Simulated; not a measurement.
# SnNdAu, PBE: a self-consistent calculation at fixed positions

Program: an electronic-structure code (development build), plane waves with its own PAW datasets. The cell is a known structure type with other elements put in, then strained and with its atoms displaced. It was generated, and needn't be a real material.

## Input

Lengths are in Å, energies in eV and positions fractional. Keys for the starting density, mixing and convergence are left out.

```yaml
crystal:
  lattice:
    - [-0.035555, 3.334316, 3.332228]
    - [3.306896, 0.000138, 3.296535]
    - [3.325958, 3.317684, -0.018924]
  atoms:
    - { symbol: Sn, position: [0.990043, 0.995192, 0.037898] }
    - { symbol: Nd, position: [0.484437, 0.507318, 0.494714] }
    - { symbol: Au, position: [0.230346, 0.241962, 0.279464] }
kpoints:
  mp_grid: { grid: [5, 5, 5], shift: [0.5, 0.0, 0.0] }
magnetization:
  spin_polarized: false
scf:
  occupations: { method: fermi_dirac }
  lower_state_search: "off"
hamiltonian:
  pseudopotentials: { kind: paw }
  xc: pbe
basis:
  ecutwfc: 420
```

## Result

- Free energy: -26504.9587 eV per cell, -8834.9862 eV per atom (its zero depends on the PAW datasets)
- Energy extrapolated to zero smearing: -26504.6679 eV per cell
- Valence electrons: 47
- k-points at the start of the run: 63
- Spin: not polarised

Electrons near each atom are the smooth valence density's integral over a sphere (radii in Å: Sn 1.40, Nd 1.40, Au 1.40). The spheres may overlap, only waves up to 11 Å⁻¹ are summed, and the values aren't ionic charges.

| Atom | Electrons |
|---|---|
| Sn 1 | 12.36 |
| Nd 2 | 11.65 |
| Au 3 | 18.08 |

Long-wave Fourier components of the smooth valence density, as its integral over the cell times exp(-iG·r), in electrons:

| h k l | d, Å | Re | Im |
|---|---|---|---|
| 1 0 0 | 3.877 | 3.06 | -14.2 |
| 0 0 1 | 3.851 | -1.56 | -16.4 |
| 1 1 1 | 3.822 | 1.42 | 11.8 |
| 0 1 0 | 3.822 | 2.04 | -13.3 |
| 0 1 1 | 3.334 | 3.46 | -0.22 |
| 1 0 1 | 3.326 | 3.34 | 0.21 |
| 1 1 0 | 3.324 | 3.66 | -1.00 |
| 1 0 -1 | 2.373 | 19.3 | 4.94 |
| 1 -1 0 | 2.360 | 19.8 | 1.50 |
| 2 1 1 | 2.357 | 19.7 | 1.30 |
| 1 1 2 | 2.349 | 19.1 | -3.58 |
| 0 1 -1 | 2.345 | 19.2 | 3.40 |
| 1 2 1 | 2.335 | 19.5 | -0.20 |
| 1 -1 -1 | 2.022 | 0.04 | 7.85 |

This state isn't known to be the ground state.
